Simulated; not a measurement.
# Ca2In4P4, r2SCAN: a self-consistent calculation at fixed positions

Program: an electronic-structure code (development build), plane waves with its own PAW datasets. The cell matches entry 2017323 of the Crystallography Open Database, at 1.020 times its volume per atom.

## Input

Lengths are in Å, energies in eV and positions fractional. Keys for the starting density, mixing and convergence are left out.

```yaml
crystal:
  lattice:
    - [2.024009, 3.505682, 0.0]
    - [-2.024009, 3.505682, 0.0]
    - [0.0, 0.0, 17.520608]
  atoms:
    - { symbol: Ca, position: [0.0, 0.0, 0.5] }
    - { symbol: Ca, position: [0.0, 0.0, 0.0] }
    - { symbol: In, position: [0.6667, 0.6666, 0.32934] }
    - { symbol: In, position: [0.3334, 0.3333, 0.82934] }
    - { symbol: In, position: [0.6667, 0.6666, 0.17066] }
    - { symbol: In, position: [0.3333, 0.3333, 0.67066] }
    - { symbol: P, position: [0.3333, 0.3334, 0.39679] }
    - { symbol: P, position: [0.6666, 0.6667, 0.89679] }
    - { symbol: P, position: [0.3333, 0.3334, 0.10321] }
    - { symbol: P, position: [0.6667, 0.6667, 0.60321] }
kpoints:
  mp_grid: { grid: [5, 5, 1], shift: [0.0, 0.0, 0.0] }
magnetization:
  spin_polarized: false
scf:
  occupations: { method: fermi_dirac }
  lower_state_search: "off"
hamiltonian:
  pseudopotentials: { kind: paw }
  xc: r2scan
basis:
  ecutwfc: 500
```

## Result

- Free energy: -29134.9929 eV per cell, -2913.4993 eV per atom (its zero depends on the PAW datasets)
- Energy extrapolated to zero smearing: -29134.9921 eV per cell
- Valence electrons: 92
- k-points at the start of the run: 9
- Spin: not polarised

Electrons near each atom are the smooth valence density's integral over a sphere (radii in Å: Ca 1.40, In 1.40, P 1.39). The spheres may overlap, only waves up to 11 Å⁻¹ are summed, and the values aren't ionic charges.

| Atom | Electrons |
|---|---|
| Ca 1 | 8.42 |
| Ca 2 | 8.42 |
| In 3 | 11.49 |
| In 4 | 11.49 |
| In 5 | 11.49 |
| In 6 | 11.49 |
| P 7 | 4.59 |
| P 8 | 4.59 |
| P 9 | 4.59 |
| P 10 | 4.59 |

Long-wave Fourier components of the smooth valence density, as its integral over the cell times exp(-iG·r), in electrons:

| h k l | d, Å | Re | Im |
|---|---|---|---|
| 0 0 2 | 8.760 | -3.07 | 0.00 |
| 0 0 4 | 4.380 | -12.3 | 0.00 |
| 0 1 0 | 3.506 | -9.61 | 0.00 |
| 1 0 0 | 3.506 | -9.60 | 0.00 |
| 1 1 0 | 3.506 | -9.60 | 0.00 |
| 0 1 1 | 3.438 | 20.6 | 0.01 |
| 0 1 -1 | 3.438 | -20.6 | -0.01 |
| 1 0 1 | 3.438 | 20.6 | 0.00 |
| 1 0 -1 | 3.438 | -20.6 | 0.01 |
| 1 1 1 | 3.438 | -20.6 | 0.00 |
| 1 1 -1 | 3.438 | 20.6 | 0.01 |
| 0 1 2 | 3.255 | 19.6 | 0.00 |
| 0 1 -2 | 3.255 | 19.6 | 0.00 |
| 1 0 2 | 3.255 | 19.6 | -0.01 |

This state isn't known to be the ground state.
